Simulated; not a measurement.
# F2Mo, RPBE with spin-orbit coupling: a self-consistent calculation at fixed positions

Program: an electronic-structure code (development build), plane waves with its own PAW datasets. The cell is a crystal's, with a point defect. It was generated, and needn't be a real material.

## Input

Lengths are in Å, energies in eV and positions fractional. Keys for the starting density, mixing and convergence are left out.

```yaml
crystal:
  lattice:
    - [4.022901, 0.035074, 0.006428]
    - [0.035074, 4.020973, -0.005199]
    - [0.006428, -0.005199, 3.928192]
  atoms:
    - { symbol: F, position: [0.497574, 0.977425, 0.001159] }
    - { symbol: F, position: [0.0005, 0.014335, 0.517705] }
    - { symbol: Mo, position: [0.997504, 0.00492, 0.996006], spin: 2, spin_axis: [0.00164, -0.00132, 1.0] }
kpoints:
  mp_grid: { grid: [5, 5, 5], shift: [0.0, 0.0, 0.0] }
magnetization:
  noncollinear: true
  spin_orbit: true
scf:
  occupations: { method: fermi_dirac }
hamiltonian:
  pseudopotentials: { kind: paw_fr }
  xc: rpbe
basis:
  ecutwfc: 420
```

## Result

- Free energy: -6583.4407 eV per cell, -2194.4802 eV per atom (its zero depends on the PAW datasets)
- Energy extrapolated to zero smearing: -6583.4220 eV per cell
- Valence electrons: 28
- k-points at the start of the run: 125
- Spin: spinor wavefunctions
- Total spin moment of the cell: about (0.0, 0.0, 3.6) μB

Electrons near each atom are the smooth valence density's integral over a sphere (radii in Å: F 0.96, Mo 1.40). The spheres may overlap, only waves up to 11 Å⁻¹ are summed, and the values aren't ionic charges. The spin moments are the program's own, under a smooth weight round each atom that overlaps its neighbours', so an atom can show some of a neighbour's spin and they needn't add up to the total.

| Atom | Electrons | Spin moment (x, y, z), μB |
|---|---|---|
| F 1 | 6.78 | 0.00, 0.00, 0.38 |
| F 2 | 6.82 | 0.00, 0.00, 0.44 |
| Mo 3 | 12.85 | 0.00, 0.00, 2.33 |

Long-wave Fourier components of the smooth valence density, as its integral over the cell times exp(-iG·r), in electrons:

| h k l | d, Å | Re | Im |
|---|---|---|---|
| 1 0 0 | 4.022 | 9.72 | 0.04 |
| 0 1 0 | 4.021 | 21.7 | 0.02 |
| 0 0 1 | 3.928 | 9.65 | 0.87 |
| 1 1 0 | 2.869 | 7.35 | -1.45 |
| 1 -1 0 | 2.819 | 7.18 | 1.47 |
| 1 0 1 | 2.815 | -3.20 | 0.87 |
| 0 1 -1 | 2.813 | 7.09 | 0.26 |
| 0 1 1 | 2.806 | 7.20 | 1.73 |
| 1 0 -1 | 2.806 | -3.20 | -0.76 |
| 1 1 1 | 2.317 | -3.35 | 0.31 |
| 1 1 -1 | 2.316 | -3.44 | -1.08 |
| 1 -1 1 | 2.295 | -3.47 | 1.13 |
| 1 -1 -1 | 2.286 | -3.38 | -0.24 |
| 2 0 0 | 2.011 | 12.7 | 0.24 |

This state isn't known to be the ground state.
